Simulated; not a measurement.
# In2N2Sc6, r2SCAN: a self-consistent calculation at fixed positions

Program: an electronic-structure code (development build), plane waves with its own PAW datasets. The cell is strained, with displaced atoms. It was generated, and needn't be a real material.

## Input

Lengths are in Å, energies in eV and positions fractional. Keys for the starting density, mixing and convergence are left out.

```yaml
crystal:
  lattice:
    - [8.826037, 7.2e-05, 0.00104]
    - [3.6e-05, 4.411747, 0.000365]
    - [0.00052, 0.000365, 4.413792]
  atoms:
    - { symbol: In, position: [0.027668, 0.095617, 0.981313] }
    - { symbol: In, position: [0.511481, 0.01445, 0.966824] }
    - { symbol: "N", position: [0.240348, 0.473364, 0.483402] }
    - { symbol: "N", position: [0.762785, 0.526006, 0.574661] }
    - { symbol: Sc, position: [0.254096, 0.465135, 0.963333] }
    - { symbol: Sc, position: [0.759883, 0.524506, 0.031045] }
    - { symbol: Sc, position: [0.993849, 0.526541, 0.481816] }
    - { symbol: Sc, position: [0.470911, 0.462562, 0.533632] }
    - { symbol: Sc, position: [0.22225, 0.997284, 0.489551] }
    - { symbol: Sc, position: [0.749388, 0.970004, 0.483731] }
kpoints:
  mp_grid: { grid: [2, 4, 4], shift: [0.5, 0.0, 0.0] }
magnetization:
  spin_polarized: false
scf:
  occupations: { method: fermi_dirac }
  lower_state_search: "off"
hamiltonian:
  pseudopotentials: { kind: paw }
  xc: r2scan
basis:
  ecutwfc: 500
```

## Result

- Free energy: -24846.4052 eV per cell, -2484.6405 eV per atom (its zero depends on the PAW datasets)
- Energy extrapolated to zero smearing: -24846.3250 eV per cell
- Valence electrons: 102
- k-points at the start of the run: 16
- Spin: not polarised

Electrons near each atom are the smooth valence density's integral over a sphere (radii in Å: In 1.40, N 1.02, Sc 1.40). The spheres may overlap, only waves up to 11 Å⁻¹ are summed, and the values aren't ionic charges.

| Atom | Electrons |
|---|---|
| In 1 | 11.85 |
| In 2 | 11.71 |
| N 3 | 5.05 |
| N 4 | 5.01 |
| Sc 5 | 9.89 |
| Sc 6 | 9.81 |
| Sc 7 | 9.90 |
| Sc 8 | 9.79 |
| Sc 9 | 9.83 |
| Sc 10 | 9.80 |

Long-wave Fourier components of the smooth valence density, as the integral over the cell of the density times exp(-iG·r), in electrons:

| h k l | d, Å | Re | Im |
|---|---|---|---|
| 1 0 0 | 8.826 | 2.79 | -2.56 |
| 0 0 1 | 4.414 | -4.88 | 4.45 |
| 2 0 0 | 4.413 | -5.63 | -2.50 |
| 0 1 0 | 4.412 | -6.21 | -5.98 |
| 1 0 1 | 3.948 | -0.17 | -2.94 |
| 1 0 -1 | 3.947 | -3.48 | 3.95 |
| 1 1 0 | 3.946 | -8.30 | -0.85 |
| 1 -1 0 | 3.946 | 5.36 | 1.50 |
| 2 0 1 | 3.121 | 8.89 | -0.73 |
| 0 1 1 | 3.121 | 9.45 | -7.15 |
| 2 0 -1 | 3.120 | 9.39 | -5.84 |
| 2 1 0 | 3.120 | 7.43 | -15.8 |
| 0 1 -1 | 3.120 | 6.52 | -5.62 |
| 2 -1 0 | 3.120 | 10.1 | -3.57 |

This state isn't known to be the ground state.
